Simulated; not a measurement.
# Cr8Al4B8, r2SCAN: a self-consistent calculation at fixed positions

Program: an electronic-structure code (development build), plane waves with its own PAW datasets. The cell is a slab in vacuum. It was generated, and needn't be a real material.

## Input

Lengths are in Å, energies in eV and positions fractional. Keys for the starting density, mixing and convergence are left out.

```yaml
crystal:
  lattice:
    - [6.517306, 0.0, 0.0]
    - [0.628454, -2.898778, 0.0]
    - [0.0, 0.0, 26.91944903]
  atoms:
    - { symbol: Cr, position: [0.68563, 0.161858, 0.31575683] }
    - { symbol: Cr, position: [0.454574, 0.202297, 0.41252408] }
    - { symbol: Cr, position: [0.230846, 0.285931, 0.51209667] }
    - { symbol: Cr, position: [0.99949, 0.363842, 0.60995433] }
    - { symbol: Cr, position: [0.150266, 0.873237, 0.37803589] }
    - { symbol: Cr, position: [0.893893, 0.94652, 0.47142792] }
    - { symbol: Cr, position: [0.683892, 0.066322, 0.57432792] }
    - { symbol: Cr, position: [0.433896, 0.149234, 0.66074491] }
    - { symbol: Al, position: [0.792049, 0.58992, 0.40055983] }
    - { symbol: Al, position: [0.567576, 0.656942, 0.49555751] }
    - { symbol: Al, position: [0.350139, 0.67642, 0.58686128] }
    - { symbol: Al, position: [0.130636, 0.751686, 0.68424317] }
    - { symbol: B, position: [0.340884, 0.290145, 0.34316527] }
    - { symbol: B, position: [0.12477, 0.356731, 0.43990899] }
    - { symbol: B, position: [0.909975, 0.427231, 0.53083107] }
    - { symbol: B, position: [0.658381, 0.532093, 0.62552599] }
    - { symbol: B, position: [0.476333, 0.744265, 0.35823687] }
    - { symbol: B, position: [0.272975, 0.792663, 0.46110727] }
    - { symbol: B, position: [0.031719, 0.911501, 0.55506841] }
    - { symbol: B, position: [0.788477, 0.952829, 0.64531819] }
kpoints:
  mp_grid: { grid: [3, 6, 1], shift: [0.5, 0.5, 0.0] }
magnetization:
  spin_polarized: false
scf:
  occupations: { method: fermi_dirac }
  lower_state_search: "off"
hamiltonian:
  pseudopotentials: { kind: paw }
  xc: r2scan
efield:
  axis: 3
  dipole_correction: true
  amplitude: 0.229
basis:
  ecutwfc: 500
```

## Result

- Free energy: -30471.3717 eV per cell, -1523.5686 eV per atom (its zero depends on the PAW datasets)
- Energy extrapolated to zero smearing: -30471.1282 eV per cell
- Valence electrons: 148
- k-points at the start of the run: 9
- Spin: not polarised

Electrons near each atom are the smooth valence density's integral over a sphere (radii in Å: Cr 1.40, Al 1.40, B 1.15). The spheres may overlap, only waves up to 11 Å⁻¹ are summed, and the values aren't ionic charges.

| Atom | Electrons |
|---|---|
| Cr 1 | 13.09 |
| Cr 2 | 14.24 |
| Cr 3 | 14.34 |
| Cr 4 | 14.14 |
| Cr 5 | 13.84 |
| Cr 6 | 13.95 |
| Cr 7 | 14.26 |
| Cr 8 | 13.53 |
| Al 9 | 2.49 |
| Al 10 | 2.57 |
| Al 11 | 2.68 |
| Al 12 | 2.15 |
| B 13 | 3.22 |
| B 14 | 3.30 |
| B 15 | 3.33 |
| B 16 | 3.47 |
| B 17 | 3.40 |
| B 18 | 3.39 |
| B 19 | 3.41 |
| B 20 | 3.18 |

Long-wave Fourier components of the smooth valence density, as its integral over the cell times exp(-iG·r), in electrons:

| h k l | d, Å | Re | Im |
|---|---|---|---|
| 0 0 1 | 26.919 | -113 | -2.36 |
| 0 0 2 | 13.460 | 38.7 | 0.40 |
| 0 0 3 | 8.973 | 19.0 | 3.48 |
| 0 0 4 | 6.730 | -29.3 | -3.07 |
| 1 0 0 | 6.369 | -2.18 | -2.22 |
| 1 0 1 | 6.198 | -4.50 | 7.70 |
| 1 0 -1 | 6.198 | -3.73 | 0.50 |
| 1 0 2 | 5.757 | 25.3 | -11.5 |
| 1 0 -2 | 5.757 | 5.97 | -0.94 |
| 0 0 5 | 5.384 | 8.33 | -2.69 |
| 1 0 3 | 5.194 | -40.0 | 8.96 |
| 1 0 -3 | 5.194 | 2.57 | -1.91 |
| 1 0 4 | 4.626 | 29.3 | -2.65 |
| 1 0 -4 | 4.626 | -10.5 | 6.87 |

This state isn't known to be the ground state.
